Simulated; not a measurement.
# Zr2TiO3, r2SCAN: a self-consistent calculation at fixed positions

Program: an electronic-structure code (development build), plane waves with its own PAW datasets. The cell is a known structure type with other elements put in, at an estimated volume. It was generated, and needn't be a real material.

## Input

Lengths are in Å, energies in eV and positions fractional. Keys for the starting density, mixing and convergence are left out.

```yaml
crystal:
  lattice:
    - [2.762508, 4.784804, 0.0]
    - [-2.762508, 4.784804, 0.0]
    - [0.0, 0.0, 3.715187]
  atoms:
    - { symbol: Zr, position: [0.3333, 0.3334, 0.5] }
    - { symbol: Zr, position: [0.6666, 0.6667, 0.5] }
    - { symbol: Ti, position: [0.0, 0.0, 0.0] }
    - { symbol: O, position: [0.5, 0.5, 0.0] }
    - { symbol: O, position: [0.5, 0.0, 0.0] }
    - { symbol: O, position: [0.0, 0.5, 0.0] }
kpoints:
  mp_grid: { grid: [4, 4, 5], shift: [0.0, 0.0, 0.5] }
magnetization:
  spin_polarized: false
scf:
  occupations: { method: fermi_dirac }
  lower_state_search: "off"
hamiltonian:
  pseudopotentials: { kind: paw }
  xc: r2scan
basis:
  ecutwfc: 500
```

## Result

- Free energy: -12603.7563 eV per cell, -2100.6261 eV per atom (its zero depends on the PAW datasets)
- Energy extrapolated to zero smearing: -12603.6923 eV per cell
- Valence electrons: 54
- k-points at the start of the run: 21
- Spin: not polarised

Electrons near each atom are the smooth valence density's integral over a sphere (radii in Å: Zr 1.40, Ti 1.40, O 0.95). The spheres may overlap, only waves up to 11 Å⁻¹ are summed, and the values aren't ionic charges.

| Atom | Electrons |
|---|---|
| Zr 1 | 9.69 |
| Zr 2 | 9.69 |
| Ti 3 | 10.21 |
| O 4 | 5.60 |
| O 5 | 5.60 |
| O 6 | 5.60 |

Long-wave Fourier components of the smooth valence density, as its integral over the cell times exp(-iG·r), in electrons:

| h k l | d, Å | Re | Im |
|---|---|---|---|
| 0 1 0 | 4.785 | -4.49 | 0.00 |
| 1 0 0 | 4.785 | -4.49 | 0.00 |
| 1 1 0 | 4.785 | -4.48 | 0.00 |
| 0 0 1 | 3.715 | 8.68 | 0.00 |
| 0 1 1 | 2.934 | 8.10 | 0.00 |
| 0 1 -1 | 2.934 | 8.10 | 0.00 |
| 1 0 1 | 2.934 | 8.10 | 0.00 |
| 1 0 -1 | 2.934 | 8.10 | 0.00 |
| 1 1 1 | 2.934 | 8.10 | 0.00 |
| 1 1 -1 | 2.934 | 8.10 | 0.00 |
| 1 -1 0 | 2.763 | 13.0 | 0.01 |
| 1 2 0 | 2.763 | 13.0 | 0.00 |
| 2 1 0 | 2.763 | 13.0 | 0.00 |
| 0 2 0 | 2.392 | 12.8 | 0.00 |

This state isn't known to be the ground state.
